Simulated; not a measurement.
# InI2Cl6Na, BLYP: a self-consistent calculation at fixed positions

Program: an electronic-structure code (development build), plane waves with its own PAW datasets. The cell is a known structure type with other elements put in, then strained and with its atoms displaced. It was generated, and needn't be a real material.

## Input

Lengths are in Å, energies in eV and positions fractional. Keys for the starting density, mixing and convergence are left out.

```yaml
crystal:
  lattice:
    - [-0.107801, 5.266569, 5.194207]
    - [5.245213, -0.079579, 5.165985]
    - [5.273011, 5.266145, -0.107377]
  atoms:
    - { symbol: In, position: [0.503394, 0.498203, 0.502461] }
    - { symbol: I, position: [0.265995, 0.232644, 0.254804] }
    - { symbol: I, position: [0.759496, 0.736382, 0.7449] }
    - { symbol: Cl, position: [0.756848, 0.269773, 0.256703] }
    - { symbol: Cl, position: [0.257496, 0.740851, 0.264138] }
    - { symbol: Cl, position: [0.277431, 0.736227, 0.720737] }
    - { symbol: Cl, position: [0.742439, 0.26046, 0.741653] }
    - { symbol: Cl, position: [0.252614, 0.263783, 0.742098] }
    - { symbol: Cl, position: [0.732634, 0.747532, 0.264902] }
    - { symbol: Na, position: [0.985446, 0.99871, 0.00844] }
kpoints:
  mp_grid: { grid: [3, 3, 3], shift: [0.0, 0.5, 0.5] }
magnetization:
  spin_polarized: false
scf:
  occupations: { method: gaussian, width: 0.2109 }
  lower_state_search: "off"
hamiltonian:
  pseudopotentials: { kind: paw }
  xc: blyp
basis:
  ecutwfc: 420
```

## Result

- Free energy: -28677.3909 eV per cell, -2867.7391 eV per atom (its zero depends on the PAW datasets)
- Energy extrapolated to zero smearing: -28677.1757 eV per cell
- Valence electrons: 98
- k-points at the start of the run: 14
- Spin: not polarised

Electrons near each atom are the smooth valence density's integral over a sphere (radii in Å: In 1.40, I 1.40, Cl 1.28, Na 1.40). The spheres may overlap, only waves up to 11 Å⁻¹ are summed, and the values aren't ionic charges.

| Atom | Electrons |
|---|---|
| In 1 | 11.40 |
| I 2 | 14.78 |
| I 3 | 14.78 |
| Cl 4 | 6.14 |
| Cl 5 | 6.13 |
| Cl 6 | 6.17 |
| Cl 7 | 6.15 |
| Cl 8 | 6.14 |
| Cl 9 | 6.17 |
| Na 10 | 8.26 |

Long-wave Fourier components of the smooth valence density, as its integral over the cell times exp(-iG·r), in electrons:

| h k l | d, Å | Re | Im |
|---|---|---|---|
| 0 0 1 | 6.154 | -6.84 | -0.32 |
| 1 0 0 | 6.153 | -5.59 | 1.07 |
| 0 1 0 | 6.109 | -5.13 | 0.03 |
| 1 1 1 | 5.988 | -4.66 | 0.79 |
| 0 1 1 | 5.311 | 1.96 | -4.61 |
| 1 0 1 | 5.305 | 1.72 | 2.18 |
| 1 1 0 | 5.232 | 1.46 | -1.37 |
| 1 -1 0 | 3.783 | 30.3 | -2.35 |
| 1 0 -1 | 3.776 | 30.7 | 0.23 |
| 0 1 -1 | 3.754 | 30.3 | 2.13 |
| 1 1 2 | 3.725 | 30.7 | -0.04 |
| 2 1 1 | 3.697 | 30.0 | -2.42 |
| 1 2 1 | 3.680 | 30.4 | 3.75 |
| 1 -1 -1 | 3.230 | 0.08 | 0.64 |

This state isn't known to be the ground state.
